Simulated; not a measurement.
# Cu2O4Ga2N, r2SCAN: a self-consistent calculation at fixed positions

Program: an electronic-structure code (development build), plane waves with its own PAW datasets. The cell is a crystal's, with a point defect. It was generated, and needn't be a real material.

## Input

Lengths are in Å, energies in eV and positions fractional. Keys for the starting density, mixing and convergence are left out.

```yaml
crystal:
  lattice:
    - [1.611656, 2.672123, -0.010648]
    - [-1.600639, 2.665763, 0.029453]
    - [-0.152372, 0.041254, 11.869743]
  atoms:
    - { symbol: Cu, position: [0.299727, 0.396968, 0.248101] }
    - { symbol: Cu, position: [0.694394, 0.634643, 0.750906] }
    - { symbol: O, position: [0.303947, 0.426733, 0.087818] }
    - { symbol: O, position: [0.712126, 0.673319, 0.596191] }
    - { symbol: O, position: [0.382062, 0.344304, 0.438559] }
    - { symbol: O, position: [0.616743, 0.59925, 0.908498] }
    - { symbol: Ga, position: [0.032308, 0.016317, 0.99411] }
    - { symbol: Ga, position: [0.040909, 0.032117, 0.492477] }
    - { symbol: "N", position: [0.309711, 0.361359, 0.896931] }
kpoints:
  mp_grid: { grid: [6, 7, 2], shift: [0.0, 0.0, 0.0] }
magnetization:
  spin_polarized: false
scf:
  occupations: { method: fermi_dirac, width: 0.018 }
  lower_state_search: "off"
hamiltonian:
  pseudopotentials: { kind: paw }
  xc: r2scan
basis:
  ecutwfc: 500
```

## Result

- Free energy: -23493.7476 eV per cell, -2610.4164 eV per atom (its zero depends on the PAW datasets)
- Energy extrapolated to zero smearing: -23493.7446 eV per cell
- Valence electrons: 93
- k-points at the start of the run: 44
- Spin: not polarised

Electrons near each atom are the smooth valence density's integral over a sphere (radii in Å: Cu 1.40, O 0.95, Ga 1.40, N 1.02). The spheres may overlap, only waves up to 11 Å⁻¹ are summed, and the values aren't ionic charges.

| Atom | Electrons |
|---|---|
| Cu 1 | 18.39 |
| Cu 2 | 18.85 |
| O 3 | 5.70 |
| O 4 | 5.69 |
| O 5 | 5.77 |
| O 6 | 5.92 |
| Ga 7 | 12.84 |
| Ga 8 | 12.63 |
| N 9 | 5.06 |

Long-wave Fourier components of the smooth valence density, as its integral over the cell times exp(-iG·r), in electrons:

| h k l | d, Å | Re | Im |
|---|---|---|---|
| 0 0 1 | 11.867 | 3.82 | 4.08 |
| 0 0 2 | 5.933 | -0.21 | 4.59 |
| 0 0 3 | 3.956 | -4.27 | 3.57 |
| 0 0 4 | 2.967 | 35.0 | 6.17 |
| 1 0 0 | 2.757 | -2.09 | -7.02 |
| 0 1 0 | 2.747 | -16.9 | -2.22 |
| 1 0 -1 | 2.696 | 30.4 | -2.21 |
| 0 1 1 | 2.691 | -26.7 | 0.11 |
| 1 0 1 | 2.675 | -32.0 | -5.17 |
| 1 1 0 | 2.669 | -0.50 | -1.18 |
| 0 1 -1 | 2.661 | 19.0 | -1.07 |
| 1 1 1 | 2.608 | 32.8 | -1.92 |
| 1 1 -1 | 2.600 | -27.8 | 5.76 |
| 1 0 -2 | 2.518 | 17.8 | -3.25 |

This state isn't known to be the ground state.
